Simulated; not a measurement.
# Zn2Na2Sb2, PBE: a self-consistent calculation at fixed positions

Program: an electronic-structure code (development build), plane waves with its own PAW datasets. The cell is strained, with displaced atoms. It was generated, and needn't be a real material.

## Input

Lengths are in Å, energies in eV and positions fractional. Keys for the starting density, mixing and convergence are left out.

```yaml
crystal:
  lattice:
    - [4.36134, 0.039254, -0.110405]
    - [0.039254, 4.371163, -0.096048]
    - [-0.186246, -0.162027, 7.49335]
  atoms:
    - { symbol: Zn, position: [0.770718, 0.255289, 0.49141] }
    - { symbol: Zn, position: [0.224089, 0.736965, 0.489668] }
    - { symbol: Na, position: [0.261593, 0.227324, 0.146338] }
    - { symbol: Na, position: [0.768584, 0.739457, 0.835009] }
    - { symbol: Sb, position: [0.262248, 0.2587, 0.725981] }
    - { symbol: Sb, position: [0.754257, 0.783588, 0.278905] }
kpoints:
  mp_grid: { grid: [4, 4, 3], shift: [0.5, 0.0, 0.5] }
magnetization:
  spin_polarized: false
scf:
  occupations: { method: cold, width: 0.0327 }
  lower_state_search: "off"
hamiltonian:
  pseudopotentials: { kind: paw }
  xc: pbe
basis:
  ecutwfc: 420
```

## Result

- Free energy: -22581.4513 eV per cell, -3763.5752 eV per atom (its zero depends on the PAW datasets)
- Energy extrapolated to zero smearing: -22581.4513 eV per cell
- Valence electrons: 72
- k-points at the start of the run: 24
- Spin: not polarised

Electrons near each atom are the smooth valence density's integral over a sphere (radii in Å: Zn 1.40, Na 1.40, Sb 1.40). The spheres may overlap, only waves up to 11 Å⁻¹ are summed, and the values aren't ionic charges.

| Atom | Electrons |
|---|---|
| Zn 1 | 11.25 |
| Zn 2 | 11.24 |
| Na 3 | 8.25 |
| Na 4 | 8.26 |
| Sb 5 | 13.18 |
| Sb 6 | 13.28 |

Long-wave Fourier components of the smooth valence density, as the integral over the cell of the density times exp(-iG·r), in electrons:

| h k l | d, Å | Re | Im |
|---|---|---|---|
| 0 0 1 | 7.481 | -17.5 | -0.69 |
| 0 1 0 | 4.368 | 1.19 | -0.20 |
| 1 0 0 | 4.357 | 2.63 | 0.05 |
| 1 0 -1 | 3.849 | -11.6 | -0.99 |
| 0 1 -1 | 3.844 | -7.90 | 3.05 |
| 0 0 2 | 3.740 | -6.68 | 2.19 |
| 0 1 1 | 3.703 | 9.75 | -4.78 |
| 1 0 1 | 3.686 | 6.04 | -1.17 |
| 1 1 0 | 3.110 | -14.6 | 3.93 |
| 1 -1 0 | 3.060 | 14.1 | -1.05 |
| 1 1 -1 | 2.941 | -21.1 | 0.30 |
| 1 0 -2 | 2.910 | 20.0 | -2.91 |
| 0 1 -2 | 2.903 | 15.5 | -0.53 |
| 1 -1 -1 | 2.837 | 18.9 | -3.41 |

This state isn't known to be the ground state.
